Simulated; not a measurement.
# Mn2Sb2S4Br2, r2SCANh: a self-consistent calculation at fixed positions

Program: an electronic-structure code (development build), plane waves with its own PAW datasets. The cell is strained, with displaced atoms. It was generated, and needn't be a real material.

## Input

Lengths are in Å, energies in eV and positions fractional. Keys for the starting density, mixing and convergence are left out.

```yaml
crystal:
  lattice:
    - [-0.040631, 3.894499, -0.033196]
    - [6.601486, -2.014085, -0.048643]
    - [0.272498, 0.080849, -9.408536]
  atoms:
    - { symbol: Mn, position: [0.043872, 0.006131, 0.512988] }
    - { symbol: Sb, position: [0.295687, 0.563596, 0.800195] }
    - { symbol: Sb, position: [0.659862, 0.379142, 0.20729] }
    - { symbol: S, position: [0.846529, 0.897874, 0.749188] }
    - { symbol: S, position: [0.085675, 0.16124, 0.271983] }
    - { symbol: Br, position: [0.308022, 0.694646, 0.427213] }
    - { symbol: Br, position: [0.593317, 0.244426, 0.597542] }
    - { symbol: S, position: [0.290722, 0.740407, 0.042292] }
    - { symbol: S, position: [0.587267, 0.280733, 0.933273] }
    - { symbol: Mn, position: [0.909057, 0.985354, 0.992332] }
kpoints:
  mp_grid: { grid: [4, 2, 1], shift: [0, 0, 0] }
magnetization:
  spin_polarized: false
scf:
  occupations: { method: fermi_dirac }
hamiltonian:
  pseudopotentials: { kind: paw }
  xc: r2scanh
basis:
  ecutwfc: 500
```

## Result

The hybrid ran on the mesh above. Its free energy and density were then corrected to a 5×3×2 mesh, by adding the change that an r2SCAN run showed between the two meshes.

- Free energy: -30011.1341 eV per cell, -3001.1134 eV per atom (its zero depends on the PAW datasets)
- Valence electrons: 98
- k-points at the start of the run: 6
- Spin: not polarised

Electrons near each atom are the smooth valence density's integral over a sphere (radii in Å: Mn 1.40, Sb 1.40, S 1.32, Br 1.40). The spheres may overlap, only waves up to 11 Å⁻¹ are summed, and the values aren't ionic charges.

| Atom | Electrons |
|---|---|
| Mn 1 | 14.12 |
| Sb 2 | 12.75 |
| Sb 3 | 12.92 |
| S 4 | 5.28 |
| S 5 | 5.42 |
| Br 6 | 6.03 |
| Br 7 | 6.12 |
| S 8 | 5.23 |
| S 9 | 5.21 |
| Mn 10 | 14.02 |

Long-wave Fourier components of the smooth valence density, as its integral over the cell times exp(-iG·r), in electrons:

| h k l | d, Å | Re | Im |
|---|---|---|---|
| 0 0 1 | 9.404 | 6.60 | 3.38 |
| 0 1 0 | 6.575 | 9.50 | -4.48 |
| 0 1 1 | 5.491 | -16.7 | 3.25 |
| 0 1 -1 | 5.293 | 5.06 | 0.12 |
| 0 0 2 | 4.702 | 8.70 | 1.52 |
| 0 1 2 | 3.898 | 23.4 | 2.33 |
| 0 1 -2 | 3.756 | 38.5 | 9.47 |
| 1 -1 0 | 3.755 | 15.0 | 2.58 |
| 1 0 0 | 3.712 | 8.93 | -0.15 |
| 1 -1 1 | 3.494 | -15.8 | 9.20 |
| 1 0 1 | 3.486 | 4.71 | 9.34 |
| 1 -1 -1 | 3.480 | 11.9 | 3.86 |
| 1 0 -1 | 3.420 | -12.0 | 7.68 |
| 0 2 0 | 3.288 | 16.4 | 2.45 |

This state isn't known to be the ground state.
